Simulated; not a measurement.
# H4Cl4, a composed functional: a self-consistent calculation at fixed positions

Program: an electronic-structure code (development build), plane waves with its own PAW datasets. The cell is a crystal's, with a point defect. It was generated, and needn't be a real material.

## Input

Lengths are in Å, energies in eV and positions fractional. Keys for the starting density, mixing and convergence are left out.

```yaml
crystal:
  lattice:
    - [-4.923967, 2.619577, 2.734859]
    - [0.054883, -2.643362, 2.853839]
    - [4.949323, 2.540216, 2.853889]
  atoms:
    - { symbol: H, position: [0.962063, 0.967826, 0.994433] }
    - { symbol: H, position: [0.999125, 0.499875, 0.438405] }
    - { symbol: Cl, position: [0.47968, 0.555789, 0.978106] }
    - { symbol: H, position: [0.481566, 0.986193, 0.525737] }
    - { symbol: Cl, position: [0.211633, 0.480503, 0.272868] }
    - { symbol: H, position: [0.217554, 0.006375, 0.765254] }
    - { symbol: Cl, position: [0.743614, 0.93051, 0.246052] }
    - { symbol: Cl, position: [0.75491, 0.508316, 0.749079] }
kpoints:
  mp_grid: { grid: [3, 5, 3], shift: [0.0, 0.5, 0.0] }
magnetization:
  spin_polarized: false
scf:
  occupations: { method: fermi_dirac }
  lower_state_search: "off"
hamiltonian:
  pseudopotentials: { kind: paw }
  xc: { exchange: { slater: 0.37, rpw86: 0.63 }, correlation: lyp }
total_charge: 1
basis:
  ecutwfc: 420
```

## Result

- Free energy: -4337.5690 eV per cell, -542.1961 eV per atom (its zero depends on the PAW datasets)
- Energy extrapolated to zero smearing: -4337.4738 eV per cell
- Valence electrons: 31
- k-points at the start of the run: 23
- Spin: not polarised

Electrons near each atom are the smooth valence density's integral over a sphere (radii in Å: H 0.66, Cl 1.28). The spheres may overlap, only waves up to 11 Å⁻¹ are summed, and the values aren't ionic charges.

| Atom | Electrons |
|---|---|
| H 1 | 0.31 |
| H 2 | 0.38 |
| Cl 3 | 5.81 |
| H 4 | 0.30 |
| Cl 5 | 5.87 |
| H 6 | 0.35 |
| Cl 7 | 5.86 |
| Cl 8 | 5.83 |

Long-wave Fourier components of the smooth valence density, as its integral over the cell times exp(-iG·r), in electrons:

| h k l | d, Å | Re | Im |
|---|---|---|---|
| 0 0 1 | 6.027 | 4.33 | -4.37 |
| 1 0 0 | 6.000 | -3.44 | 4.53 |
| 1 0 -1 | 4.935 | -0.31 | 2.19 |
| 0 1 0 | 3.877 | -7.89 | 3.25 |
| 1 0 1 | 3.792 | -7.40 | -1.27 |
| 0 1 1 | 3.385 | -1.56 | -1.84 |
| 1 1 0 | 3.325 | -0.25 | 2.00 |
| 1 -1 0 | 3.192 | 3.87 | 4.54 |
| 0 1 -1 | 3.149 | -2.86 | 4.34 |
| 1 -1 -1 | 3.091 | -5.99 | 1.35 |
| 1 0 -2 | 3.023 | -5.17 | -3.37 |
| 0 0 2 | 3.013 | -6.14 | 2.09 |
| 2 0 -1 | 3.013 | 5.18 | -1.65 |
| 1 1 -1 | 3.008 | -5.51 | -4.02 |

This state isn't known to be the ground state.
